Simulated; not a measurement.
# Cu2Cr2S4, r2SCAN +U: a self-consistent calculation at fixed positions

Program: an electronic-structure code (development build), plane waves with its own PAW datasets. The cell matches entry 9012112 of the Crystallography Open Database, at 1.036 times its volume per atom.

## Input

Lengths are in Å, energies in eV and positions fractional. Keys for the starting density, mixing and convergence are left out.

```yaml
crystal:
  lattice:
    - [1.75688801, 1.01433875, 6.27854749]
    - [-1.75688801, 1.01433875, 6.27854749]
    - [0.0, -4.05735498, 12.55709498]
  atoms:
    - { symbol: Cu, position: [0.1475, 0.1475, 0.07375] }
    - { symbol: Cu, position: [0.1475, 0.1475, 0.57375] }
    - { symbol: Cr, position: [0.0, 0.0, 0.0] }
    - { symbol: Cr, position: [0.0, 0.0, 0.5] }
    - { symbol: S, position: [0.2661, 0.2661, 0.13305] }
    - { symbol: S, position: [0.2661, 0.2661, 0.63305] }
    - { symbol: S, position: [0.7417, 0.7417, 0.37085] }
    - { symbol: S, position: [0.7417, 0.7417, 0.87085] }
kpoints:
  mp_grid: { grid: [6, 6, 3], shift: [0.0, 0.0, 0.0] }
magnetization:
  spin_polarized: true
scf:
  occupations: { method: gaussian, width: 0.0188 }
hamiltonian:
  pseudopotentials: { kind: paw }
  xc: r2scan
  hubbard:
    projectors: all-electron-ortho-atomic
    sites:
      - { species: Cr, l: d, u_eff: 6.43 }
      - { species: Cu, l: d, u_eff: 4.21 }
basis:
  ecutwfc: 500
```

## Result

- Free energy: -23649.7275 eV per cell, -2956.2159 eV per atom (its zero depends on the PAW datasets)
- Energy extrapolated to zero smearing: -23649.7275 eV per cell
- Valence electrons: 90
- k-points at the start of the run: 34
- Spin: collinear
- Total spin moment of the cell: about 6.0 μB

Electrons near each atom are the smooth valence density's integral over a sphere (radii in Å: Cu 1.40, Cr 1.40, S 1.32). The spheres may overlap, only waves up to 11 Å⁻¹ are summed, and the values aren't ionic charges. The spin moments are the program's own, from other spheres that don't overlap.

| Atom | Electrons | Spin moment, μB |
|---|---|---|
| Cu 1 | 18.56 | -0.07 |
| Cu 2 | 18.56 | -0.07 |
| Cr 3 | 13.33 | 3.26 |
| Cr 4 | 13.33 | 3.26 |
| S 5 | 5.53 | -0.27 |
| S 6 | 5.53 | -0.27 |
| S 7 | 5.54 | -0.21 |
| S 8 | 5.54 | -0.21 |

Long-wave Fourier components of the smooth valence density, as its integral over the cell times exp(-iG·r), in electrons:

| h k l | d, Å | Re | Im |
|---|---|---|---|
| 1 1 2 | 6.279 | -3.66 | -12.8 |
| 2 2 4 | 3.139 | 31.4 | 21.2 |
| 0 1 0 | 3.004 | 35.4 | -23.3 |
| 1 0 0 | 3.004 | 35.4 | -23.3 |
| 0 0 2 | 3.004 | 35.4 | -23.3 |
| 1 0 2 | 2.896 | 0.40 | -27.1 |
| 0 1 2 | 2.896 | 0.40 | -27.1 |
| 1 1 0 | 2.896 | 0.40 | -27.1 |
| 2 1 2 | 2.556 | 1.01 | 13.8 |
| 1 2 2 | 2.556 | 1.01 | 13.8 |
| 1 1 4 | 2.556 | 1.01 | 13.8 |
| 2 1 4 | 2.367 | 11.2 | 26.0 |
| 1 2 4 | 2.367 | 11.2 | 26.0 |
| 2 2 2 | 2.367 | 11.2 | 26.0 |

This state isn't known to be the ground state.
